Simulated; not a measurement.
# Ni2O6La2, PBE +U: a self-consistent calculation at fixed positions

Program: an electronic-structure code (development build), plane waves with its own PAW datasets. The cell is a known structure type with other elements put in, at an estimated volume. It was generated, and needn't be a real material.

## Input

Lengths are in Å, energies in eV and positions fractional. Keys for the starting density, mixing and convergence are left out.

```yaml
crystal:
  lattice:
    - [0.0, 3.85400648, 3.85400648]
    - [3.85400648, 0.0, 3.85400648]
    - [3.85400648, 3.85400648, 0.0]
  atoms:
    - { symbol: Ni, position: [0.0, 0.0, 0.0], spin: 3.0 }
    - { symbol: Ni, position: [0.5, 0.5, 0.5], spin: 3.0 }
    - { symbol: O, position: [0.75, 0.25, 0.25] }
    - { symbol: O, position: [0.25, 0.75, 0.75] }
    - { symbol: O, position: [0.25, 0.75, 0.25] }
    - { symbol: O, position: [0.75, 0.25, 0.75] }
    - { symbol: O, position: [0.25, 0.25, 0.75] }
    - { symbol: O, position: [0.75, 0.75, 0.25] }
    - { symbol: La, position: [0.25, 0.25, 0.25] }
    - { symbol: La, position: [0.75, 0.75, 0.75] }
kpoints:
  mp_grid: { grid: [4, 4, 4], shift: [0.0, 0.0, 0.0] }
magnetization:
  spin_polarized: true
scf:
  occupations: { method: fermi_dirac, width: 0.0326 }
hamiltonian:
  pseudopotentials: { kind: paw }
  xc: pbe
  hubbard:
    projectors: all-electron-ortho-atomic
    sites: [{ species: Ni, l: d, u_eff: 6.32 }]
basis:
  ecutwfc: 420
```

## Result

- Free energy: -27585.8203 eV per cell, -2758.5820 eV per atom (its zero depends on the PAW datasets)
- Energy extrapolated to zero smearing: -27585.8144 eV per cell
- Valence electrons: 94
- k-points at the start of the run: 8
- Spin: collinear
- Total spin moment of the cell: about 2.0 μB

Electrons near each atom are the smooth valence density's integral over a sphere (radii in Å: Ni 1.38, O 0.95, La 1.40). The spheres may overlap, only waves up to 11 Å⁻¹ are summed, and the values aren't ionic charges. The spin moments are the program's own, from other spheres that don't overlap.

| Atom | Electrons | Spin moment, μB |
|---|---|---|
| Ni 1 | 18.61 | 1.31 |
| Ni 2 | 18.61 | 1.31 |
| O 3 | 5.69 | -0.12 |
| O 4 | 5.69 | -0.12 |
| O 5 | 5.69 | -0.12 |
| O 6 | 5.69 | -0.12 |
| O 7 | 5.69 | -0.12 |
| O 8 | 5.69 | -0.12 |
| La 9 | 8.05 | 0.01 |
| La 10 | 8.05 | 0.01 |

Long-wave Fourier components of the smooth valence density, as its integral over the cell times exp(-iG·r), in electrons:

| h k l | d, Å | Re | Im |
|---|---|---|---|
| 0 1 1 | 3.854 | 28.4 | 0.00 |
| 1 0 1 | 3.854 | 28.4 | 0.00 |
| 1 1 0 | 3.854 | 28.4 | 0.00 |
| 0 1 -1 | 2.725 | 23.8 | 0.00 |
| 1 0 -1 | 2.725 | 23.8 | 0.00 |
| 1 1 2 | 2.725 | 23.8 | 0.00 |
| 1 2 1 | 2.725 | 23.8 | 0.00 |
| 1 -1 0 | 2.725 | 23.8 | 0.00 |
| 2 1 1 | 2.725 | 23.8 | 0.00 |
| 0 0 2 | 2.225 | -2.27 | 0.00 |
| 0 2 0 | 2.225 | -2.27 | 0.00 |
| 2 0 0 | 2.225 | -2.27 | 0.00 |
| 2 2 2 | 2.225 | -2.27 | 0.00 |
| 0 2 2 | 1.927 | 39.7 | 0.00 |

This state isn't known to be the ground state.
